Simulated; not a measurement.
# GeLa2H2, BLYP: a self-consistent calculation at fixed positions

Program: an electronic-structure code (development build), plane waves with its own PAW datasets. The cell is a known structure type with other elements put in, then strained and with its atoms displaced. It was generated, and needn't be a real material.

## Input

Lengths are in Å, energies in eV and positions fractional. Keys for the starting density, mixing and convergence are left out.

```yaml
crystal:
  lattice:
    - [1.84697, 3.175093, -0.015074]
    - [-1.783843, 3.138647, 0.011791]
    - [-1.870251, 1.029452, 8.82698]
  atoms:
    - { symbol: Ge, position: [0.079423, 0.967843, 0.001273] }
    - { symbol: La, position: [0.381346, 0.248411, 0.159561] }
    - { symbol: La, position: [0.582028, 0.815009, 0.856232] }
    - { symbol: H, position: [0.801206, 0.358274, 0.367932] }
    - { symbol: H, position: [0.254392, 0.596881, 0.662175] }
kpoints:
  mp_grid: { grid: [6, 6, 2], shift: [0.0, 0.5, 0.5] }
magnetization:
  spin_polarized: false
scf:
  occupations: { method: fermi_dirac, width: 0.0471 }
  lower_state_search: "off"
hamiltonian:
  pseudopotentials: { kind: paw }
  xc: blyp
basis:
  ecutwfc: 420
```

## Result

- Free energy: -16866.6857 eV per cell, -3373.3371 eV per atom (its zero depends on the PAW datasets)
- Energy extrapolated to zero smearing: -16866.6698 eV per cell
- Valence electrons: 38
- k-points at the start of the run: 36
- Spin: not polarised

Electrons near each atom are the smooth valence density's integral over a sphere (radii in Å: Ge 1.40, La 1.40, H 0.66). The spheres may overlap, only waves up to 11 Å⁻¹ are summed, and the values aren't ionic charges.

| Atom | Electrons |
|---|---|
| Ge 1 | 14.59 |
| La 2 | 8.72 |
| La 3 | 8.88 |
| H 4 | 0.58 |
| H 5 | 0.59 |

Long-wave Fourier components of the smooth valence density, as its integral over the cell times exp(-iG·r), in electrons:

| h k l | d, Å | Re | Im |
|---|---|---|---|
| 0 0 1 | 8.813 | 23.2 | -0.53 |
| 0 0 2 | 4.407 | 7.13 | 0.35 |
| 1 0 0 | 3.147 | 2.02 | -5.78 |
| 1 1 0 | 3.134 | 4.04 | -2.46 |
| 0 1 1 | 3.103 | 4.00 | 3.42 |
| 1 0 -1 | 3.096 | 7.46 | -4.70 |
| 1 1 1 | 3.070 | 8.79 | -2.94 |
| 0 1 0 | 3.028 | 10.1 | 1.58 |
| 0 0 3 | 2.938 | 3.56 | 0.50 |
| 1 1 -1 | 2.849 | 2.41 | -2.46 |
| 1 0 1 | 2.847 | 2.31 | -5.44 |
| 0 1 2 | 2.835 | 3.63 | 3.91 |
| 1 0 -2 | 2.738 | 15.0 | -3.24 |
| 1 1 2 | 2.709 | 15.4 | -4.14 |

This state isn't known to be the ground state.
